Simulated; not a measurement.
# PbPr, r2SCAN: a self-consistent calculation at fixed positions

Program: an electronic-structure code (development build), plane waves with its own PAW datasets. The cell is a known structure type with other elements put in, then strained and with its atoms displaced. It was generated, and needn't be a real material.

## Input

Lengths are in Å, energies in eV and positions fractional. Keys for the starting density, mixing and convergence are left out.

```yaml
crystal:
  lattice:
    - [0.00368, 3.310286, 3.289111]
    - [3.266964, 0.028279, 3.264512]
    - [3.275061, 3.293784, 0.020181]
  atoms:
    - { symbol: Pb, position: [0.523792, 0.509801, 0.486912] }
    - { symbol: Pr, position: [0.016593, 0.020225, 0.997442] }
kpoints:
  mp_grid: { grid: [5, 5, 5], shift: [0.0, 0.0, 0.5] }
magnetization:
  spin_polarized: false
scf:
  occupations: { method: fermi_dirac, width: 0.0462 }
  lower_state_search: standard
hamiltonian:
  pseudopotentials: { kind: paw }
  xc: r2scan
basis:
  ecutwfc: 500
```

## Result

- Free energy: -18869.1110 eV per cell, -9434.5555 eV per atom (its zero depends on the PAW datasets)
- Energy extrapolated to zero smearing: -18869.0723 eV per cell
- Valence electrons: 27
- k-points at the start of the run: 63
- Spin: not polarised

Electrons near each atom are the smooth valence density's integral over a sphere (radii in Å: Pb 1.40, Pr 1.40). The spheres may overlap, only waves up to 11 Å⁻¹ are summed, and the values aren't ionic charges.

| Atom | Electrons |
|---|---|
| Pb 1 | 12.22 |
| Pr 2 | 10.31 |

Long-wave Fourier components of the smooth valence density, as its integral over the cell times exp(-iG·r), in electrons:

| h k l | d, Å | Re | Im |
|---|---|---|---|
| 1 1 1 | 3.801 | -2.11 | -0.37 |
| 1 0 0 | 3.795 | -1.95 | 0.63 |
| 0 0 1 | 3.770 | -1.99 | -0.65 |
| 0 1 0 | 3.758 | -2.06 | -0.35 |
| 1 0 1 | 3.288 | 14.4 | -1.10 |
| 0 1 1 | 3.269 | 14.3 | -0.51 |
| 1 1 0 | 3.267 | 14.0 | -3.13 |
| 2 1 1 | 2.333 | 8.63 | -2.62 |
| 1 1 2 | 2.322 | 8.87 | -0.96 |
| 1 -1 0 | 2.314 | 8.88 | -0.38 |
| 1 0 -1 | 2.312 | 8.71 | -1.65 |
| 1 2 1 | 2.309 | 8.55 | -2.20 |
| 0 1 -1 | 2.301 | 8.72 | -1.26 |
| 2 1 2 | 1.990 | -1.75 | 0.07 |

This state isn't known to be the ground state.
